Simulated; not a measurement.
# Zn4Eu2, a composed functional: a self-consistent calculation at fixed positions

Program: an electronic-structure code (development build), plane waves with its own PAW datasets. The cell is a known structure type with other elements put in, at an estimated volume. It was generated, and needn't be a real material.

## Input

Lengths are in Å, energies in eV and positions fractional. Keys for the starting density, mixing and convergence are left out.

```yaml
crystal:
  lattice:
    - [-2.284646, 3.59929, 3.924226]
    - [4.569291, 0.0, 0.0]
    - [2.284646, 3.59929, -3.924226]
  atoms:
    - { symbol: Zn, position: [0.89, 0.33, 0.23] }
    - { symbol: Zn, position: [0.27, 0.33, 0.61] }
    - { symbol: Zn, position: [0.11, 0.67, 0.77] }
    - { symbol: Zn, position: [0.73, 0.67, 0.39] }
    - { symbol: Eu, position: [0.29, 0.04, 0.21] }
    - { symbol: Eu, position: [0.71, 0.96, 0.79] }
kpoints:
  mp_grid: { grid: [4, 5, 4], shift: [0.5, 0.0, 0.5] }
magnetization:
  spin_polarized: false
scf:
  occupations: { method: fermi_dirac }
  lower_state_search: "off"
hamiltonian:
  pseudopotentials: { kind: paw }
  xc:
    exchange: { pbe: { weight: 1.0, kappa: 0.997, mu: 0.2408 } }
    correlation: { pbe: { weight: 1.0, beta: 0.062 } }
basis:
  ecutwfc: 420
```

## Result

- Free energy: -30912.2508 eV per cell, -5152.0418 eV per atom (its zero depends on the PAW datasets)
- Energy extrapolated to zero smearing: -30911.4567 eV per cell
- Valence electrons: 82
- k-points at the start of the run: 26
- Spin: not polarised

Electrons near each atom are the smooth valence density's integral over a sphere (radii in Å: Zn 1.40, Eu 1.40). The spheres may overlap, only waves up to 11 Å⁻¹ are summed, and the values aren't ionic charges.

| Atom | Electrons |
|---|---|
| Zn 1 | 11.28 |
| Zn 2 | 11.28 |
| Zn 3 | 11.28 |
| Zn 4 | 11.28 |
| Eu 5 | 14.76 |
| Eu 6 | 14.76 |

Long-wave Fourier components of the smooth valence density, as its integral over the cell times exp(-iG·r), in electrons:

| h k l | d, Å | Re | Im |
|---|---|---|---|
| 0 0 1 | 5.305 | -6.84 | 0.00 |
| 1 0 0 | 5.305 | 6.84 | 0.00 |
| 0 1 0 | 3.949 | 4.29 | 0.00 |
| 1 -1 -1 | 3.949 | 4.29 | 0.00 |
| 1 0 -1 | 3.924 | 0.08 | 0.00 |
| 1 0 1 | 3.599 | 4.86 | 0.00 |
| 1 -1 -2 | 2.751 | 18.5 | 0.00 |
| 2 -1 -1 | 2.751 | -18.5 | 0.00 |
| 0 1 -1 | 2.751 | 18.5 | 0.00 |
| 1 1 0 | 2.751 | -18.5 | 0.00 |
| 0 1 2 | 2.660 | -27.6 | 0.00 |
| 1 1 1 | 2.660 | -27.6 | 0.00 |
| 2 -1 0 | 2.660 | -27.6 | 0.00 |
| 1 -1 1 | 2.660 | -27.6 | 0.00 |

This state isn't known to be the ground state.
